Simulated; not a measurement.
# Tl3Ca3As3, PBE: a self-consistent calculation at fixed positions

Program: an electronic-structure code (development build), plane waves with its own PAW datasets. The cell is a known structure type with other elements put in, at an estimated volume. It was generated, and needn't be a real material.

## Input

Lengths are in Å, energies in eV and positions fractional. Keys for the starting density, mixing and convergence are left out.

```yaml
crystal:
  lattice:
    - [7.482373, 0.0, 0.0]
    - [-3.741187, 6.479928, 0.0]
    - [0.0, 0.0, 4.434999]
  atoms:
    - { symbol: Tl, position: [0.2492, 0.0, 0.0] }
    - { symbol: Tl, position: [0.7508, 0.7508, 0.0] }
    - { symbol: Tl, position: [0.0, 0.2492, 0.0] }
    - { symbol: Ca, position: [0.5854, 0.0, 0.5] }
    - { symbol: Ca, position: [0.4146, 0.4146, 0.5] }
    - { symbol: Ca, position: [0.0, 0.5854, 0.5] }
    - { symbol: As, position: [0.3333, 0.6667, 0.0] }
    - { symbol: As, position: [0.6667, 0.3333, 0.0] }
    - { symbol: As, position: [0.0, 0.0, 0.5] }
kpoints:
  mp_grid: { grid: [3, 3, 4], shift: [0.0, 0.0, 0.5] }
magnetization:
  spin_polarized: false
scf:
  occupations: { method: fermi_dirac }
  lower_state_search: "off"
hamiltonian:
  pseudopotentials: { kind: paw }
  xc: pbe
basis:
  ecutwfc: 420
```

## Result

- Free energy: -54355.2423 eV per cell, -6039.4714 eV per atom (its zero depends on the PAW datasets)
- Energy extrapolated to zero smearing: -54355.1638 eV per cell
- Valence electrons: 114
- k-points at the start of the run: 8
- Spin: not polarised

Electrons near each atom are the smooth valence density's integral over a sphere (radii in Å: Tl 1.40, Ca 1.40, As 1.40). The spheres may overlap, only waves up to 11 Å⁻¹ are summed, and the values aren't ionic charges.

| Atom | Electrons |
|---|---|
| Tl 1 | 11.42 |
| Tl 2 | 11.42 |
| Tl 3 | 11.42 |
| Ca 4 | 8.45 |
| Ca 5 | 8.45 |
| Ca 6 | 8.45 |
| As 7 | 14.08 |
| As 8 | 14.08 |
| As 9 | 14.07 |

Long-wave Fourier components of the smooth valence density, as its integral over the cell times exp(-iG·r), in electrons:

| h k l | d, Å | Re | Im |
|---|---|---|---|
| 0 1 0 | 6.480 | 5.14 | 0.00 |
| 1 0 0 | 6.480 | 5.14 | 0.00 |
| 1 -1 0 | 6.480 | 5.13 | 0.00 |
| 0 0 1 | 4.435 | 19.2 | 0.00 |
| 1 1 0 | 3.741 | 17.8 | -4.33 |
| 1 -2 0 | 3.741 | 17.8 | -4.33 |
| 2 -1 0 | 3.741 | 17.8 | 4.33 |
| 0 1 1 | 3.660 | -9.63 | 0.00 |
| 0 1 -1 | 3.660 | -9.63 | 0.00 |
| 1 0 1 | 3.660 | -9.63 | 0.00 |
| 1 0 -1 | 3.660 | -9.63 | 0.00 |
| 1 -1 1 | 3.660 | -9.63 | 0.00 |
| 1 -1 -1 | 3.660 | -9.63 | 0.00 |
| 0 2 0 | 3.240 | 4.07 | 0.00 |

This state isn't known to be the ground state.
